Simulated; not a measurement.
# Bi4La2Au2, PBE: a self-consistent calculation at fixed positions

Program: an electronic-structure code (development build), plane waves with its own PAW datasets. The cell is strained, with displaced atoms. It was generated, and needn't be a real material.

## Input

Lengths are in Å, energies in eV and positions fractional. Keys for the starting density, mixing and convergence are left out.

```yaml
crystal:
  lattice:
    - [4.827008, -0.103503, 0.017207]
    - [-0.103503, 4.342751, -0.133187]
    - [0.036982, -0.286254, 9.982859]
  atoms:
    - { symbol: Bi, position: [0.247492, 0.24351, 0.812363] }
    - { symbol: Bi, position: [0.751042, 0.735797, 0.18468] }
    - { symbol: La, position: [0.73761, 0.760532, 0.760737] }
    - { symbol: La, position: [0.239349, 0.259786, 0.222883] }
    - { symbol: Bi, position: [0.742268, 0.23672, 0.495062] }
    - { symbol: Bi, position: [0.233802, 0.744884, 0.499929] }
    - { symbol: Au, position: [0.737606, 0.244493, 0.997622] }
    - { symbol: Au, position: [0.247908, 0.74015, 0.996454] }
kpoints:
  mp_grid: { grid: [4, 4, 2], shift: [0.0, 0.5, 0.5] }
magnetization:
  spin_polarized: false
scf:
  occupations: { method: fermi_dirac }
  lower_state_search: "off"
hamiltonian:
  pseudopotentials: { kind: paw }
  xc: pbe
basis:
  ecutwfc: 420
```

## Result

- Free energy: -88389.4567 eV per cell, -11048.6821 eV per atom (its zero depends on the PAW datasets)
- Energy extrapolated to zero smearing: -88389.4119 eV per cell
- Valence electrons: 120
- k-points at the start of the run: 16
- Spin: not polarised

Electrons near each atom are the smooth valence density's integral over a sphere (radii in Å: Bi 1.40, La 1.40, Au 1.40). The spheres may overlap, only waves up to 11 Å⁻¹ are summed, and the values aren't ionic charges.

| Atom | Electrons |
|---|---|
| Bi 1 | 12.99 |
| Bi 2 | 12.99 |
| La 3 | 8.27 |
| La 4 | 8.28 |
| Bi 5 | 12.88 |
| Bi 6 | 12.88 |
| Au 7 | 17.92 |
| Au 8 | 17.93 |

Long-wave Fourier components of the smooth valence density, as its integral over the cell times exp(-iG·r), in electrons:

| h k l | d, Å | Re | Im |
|---|---|---|---|
| 0 0 1 | 9.969 | 21.5 | 0.46 |
| 0 0 2 | 4.985 | 24.5 | 0.13 |
| 1 0 0 | 4.823 | -0.23 | -0.01 |
| 1 0 1 | 4.351 | 6.00 | -1.41 |
| 0 1 0 | 4.334 | -0.34 | -0.02 |
| 1 0 -1 | 4.333 | -8.81 | 0.28 |
| 0 1 -1 | 4.063 | -7.70 | -2.49 |
| 0 1 1 | 3.892 | 5.48 | 1.41 |
| 1 0 2 | 3.475 | 9.94 | -0.17 |
| 1 0 -2 | 3.457 | -10.8 | 0.16 |
| 0 1 -2 | 3.371 | -10.4 | -0.96 |
| 0 0 3 | 3.323 | -11.6 | -0.37 |
| 1 -1 0 | 3.298 | -16.2 | 0.00 |
| 0 1 2 | 3.179 | 10.6 | 1.00 |

This state isn't known to be the ground state.
